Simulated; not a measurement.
# Te4Zn4MgSe, PBEsol: a self-consistent calculation at fixed positions

Program: an electronic-structure code (development build), plane waves with its own PAW datasets. The cell is a stack of two films. It was generated, and needn't be a real material.

## Input

Lengths are in Å, energies in eV and positions fractional. Keys for the starting density, mixing and convergence are left out.

```yaml
crystal:
  lattice:
    - [4.07687, -0.028376, -0.05174]
    - [2.013861, 3.432209, -0.084799]
    - [-0.247066, -0.324927, 19.444732]
  atoms:
    - { symbol: Te, position: [0.345218, 0.026121, 0.151862] }
    - { symbol: Te, position: [0.704769, 0.223717, 0.370088] }
    - { symbol: Te, position: [0.921861, 0.735992, 0.559308] }
    - { symbol: Te, position: [0.295398, 0.005414, 0.752526] }
    - { symbol: Zn, position: [0.715789, 0.272319, 0.062912] }
    - { symbol: Zn, position: [0.995929, 0.590258, 0.250929] }
    - { symbol: Zn, position: [0.361433, 0.052444, 0.447053] }
    - { symbol: Zn, position: [0.752949, 0.273301, 0.664331] }
    - { symbol: Mg, position: [0.622133, 0.203844, 0.871573] }
    - { symbol: Se, position: [0.349962, 0.837803, 0.946467] }
kpoints:
  mp_grid: { grid: [5, 5, 1], shift: [0.5, 0.5, 0.0] }
magnetization:
  spin_polarized: false
scf:
  occupations: { method: fermi_dirac }
  lower_state_search: "off"
hamiltonian:
  pseudopotentials: { kind: paw }
  xc: pbesol
total_charge: -1
basis:
  ecutwfc: 420
```

## Result

- Free energy: -48059.4804 eV per cell, -4805.9480 eV per atom (its zero depends on the PAW datasets)
- Energy extrapolated to zero smearing: -48059.4211 eV per cell
- Valence electrons: 139
- k-points at the start of the run: 13
- Spin: not polarised

Electrons near each atom are the smooth valence density's integral over a sphere (radii in Å: Te 1.40, Zn 1.40, Mg 1.40, Se 1.40). The spheres may overlap, only waves up to 11 Å⁻¹ are summed, and the values aren't ionic charges.

| Atom | Electrons |
|---|---|
| Te 1 | 14.11 |
| Te 2 | 14.17 |
| Te 3 | 14.07 |
| Te 4 | 14.21 |
| Zn 5 | 10.90 |
| Zn 6 | 10.92 |
| Zn 7 | 11.16 |
| Zn 8 | 11.05 |
| Mg 9 | 8.82 |
| Se 10 | 14.99 |

Long-wave Fourier components of the smooth valence density, as its integral over the cell times exp(-iG·r), in electrons:

| h k l | d, Å | Re | Im |
|---|---|---|---|
| 0 0 1 | 19.431 | -0.76 | -0.61 |
| 0 0 2 | 9.716 | 1.88 | -0.93 |
| 0 0 3 | 6.477 | 0.84 | -3.83 |
| 0 0 4 | 4.858 | -7.21 | 13.5 |
| 0 0 5 | 3.886 | -1.98 | 13.4 |
| 1 0 0 | 3.531 | -13.6 | 2.93 |
| 1 1 0 | 3.485 | 3.50 | -9.43 |
| 1 0 -1 | 3.477 | -18.6 | -7.30 |
| 1 0 1 | 3.471 | -15.1 | -17.3 |
| 1 1 -1 | 3.454 | 4.86 | -27.9 |
| 0 1 0 | 3.445 | 28.3 | -14.8 |
| 0 1 -1 | 3.412 | 7.00 | -8.19 |
| 1 1 1 | 3.407 | 19.6 | -3.82 |
| 0 1 1 | 3.372 | 2.19 | 8.18 |

This state isn't known to be the ground state.
